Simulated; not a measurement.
# Cl6Cs2Ag2, PBE: a self-consistent calculation at fixed positions

Program: an electronic-structure code (development build), plane waves with its own PAW datasets. The cell matches entry 1509779 of the Crystallography Open Database, at 0.983 times its volume per atom.

## Input

Lengths are in Å, energies in eV and positions fractional. Keys for the starting density, mixing and convergence are left out.

```yaml
crystal:
  lattice:
    - [0.0, 7.181309, 0.0]
    - [7.181309, 0.0, 0.0]
    - [3.590655, 3.590655, -5.381284]
  atoms:
    - { symbol: Cl, position: [0.2164, 0.2164, 0.0] }
    - { symbol: Cl, position: [0.2164, 0.7836, 0.0] }
    - { symbol: Cl, position: [0.7836, 0.7836, 0.0] }
    - { symbol: Cl, position: [0.7836, 0.2164, 0.0] }
    - { symbol: Cs, position: [0.75, 0.25, 0.5] }
    - { symbol: Cs, position: [0.25, 0.75, 0.5] }
    - { symbol: Ag, position: [0.5, 0.5, 0.0] }
    - { symbol: Ag, position: [0.0, 0.0, 0.0] }
    - { symbol: Cl, position: [0.2904, 0.2904, 0.4192] }
    - { symbol: Cl, position: [0.7096, 0.7096, 0.5808] }
kpoints:
  mp_grid: { grid: [3, 3, 4], shift: [0.5, 0.5, 0.0] }
magnetization:
  spin_polarized: false
scf:
  occupations: { method: fermi_dirac }
  lower_state_search: "off"
hamiltonian:
  pseudopotentials: { kind: paw }
  xc: pbe
basis:
  ecutwfc: 420
```

## Result

- Free energy: -33009.6368 eV per cell, -3300.9637 eV per atom (its zero depends on the PAW datasets)
- Energy extrapolated to zero smearing: -33009.6349 eV per cell
- Valence electrons: 98
- k-points at the start of the run: 14
- Spin: not polarised

Electrons near each atom are the smooth valence density's integral over a sphere (radii in Å: Cl 1.28, Cs 1.40, Ag 1.40). The spheres may overlap, only waves up to 11 Å⁻¹ are summed, and the values aren't ionic charges.

| Atom | Electrons |
|---|---|
| Cl 1 | 6.30 |
| Cl 2 | 6.30 |
| Cl 3 | 6.30 |
| Cl 4 | 6.30 |
| Cs 5 | 6.68 |
| Cs 6 | 6.68 |
| Ag 7 | 18.16 |
| Ag 8 | 18.64 |
| Cl 9 | 6.29 |
| Cl 10 | 6.29 |

Long-wave Fourier components of the smooth valence density, as its integral over the cell times exp(-iG·r), in electrons:

| h k l | d, Å | Re | Im |
|---|---|---|---|
| 0 1 0 | 5.974 | 1.89 | 0.00 |
| 1 0 0 | 5.974 | 1.89 | 0.00 |
| 0 1 1 | 5.974 | 1.89 | 0.00 |
| 1 0 1 | 5.974 | 1.89 | 0.00 |
| 0 0 1 | 5.381 | 33.2 | 0.00 |
| 1 -1 0 | 5.078 | 32.6 | 0.00 |
| 1 1 1 | 5.078 | 32.6 | 0.00 |
| 1 1 0 | 3.693 | 29.7 | 0.00 |
| 1 -1 1 | 3.693 | 29.7 | 0.00 |
| 1 -1 -1 | 3.693 | 29.7 | 0.00 |
| 1 1 2 | 3.693 | 29.7 | 0.00 |
| 0 2 1 | 3.591 | 29.0 | 0.00 |
| 2 0 1 | 3.591 | 29.0 | 0.00 |
| 0 1 -1 | 3.209 | 8.50 | 0.00 |

This state isn't known to be the ground state.
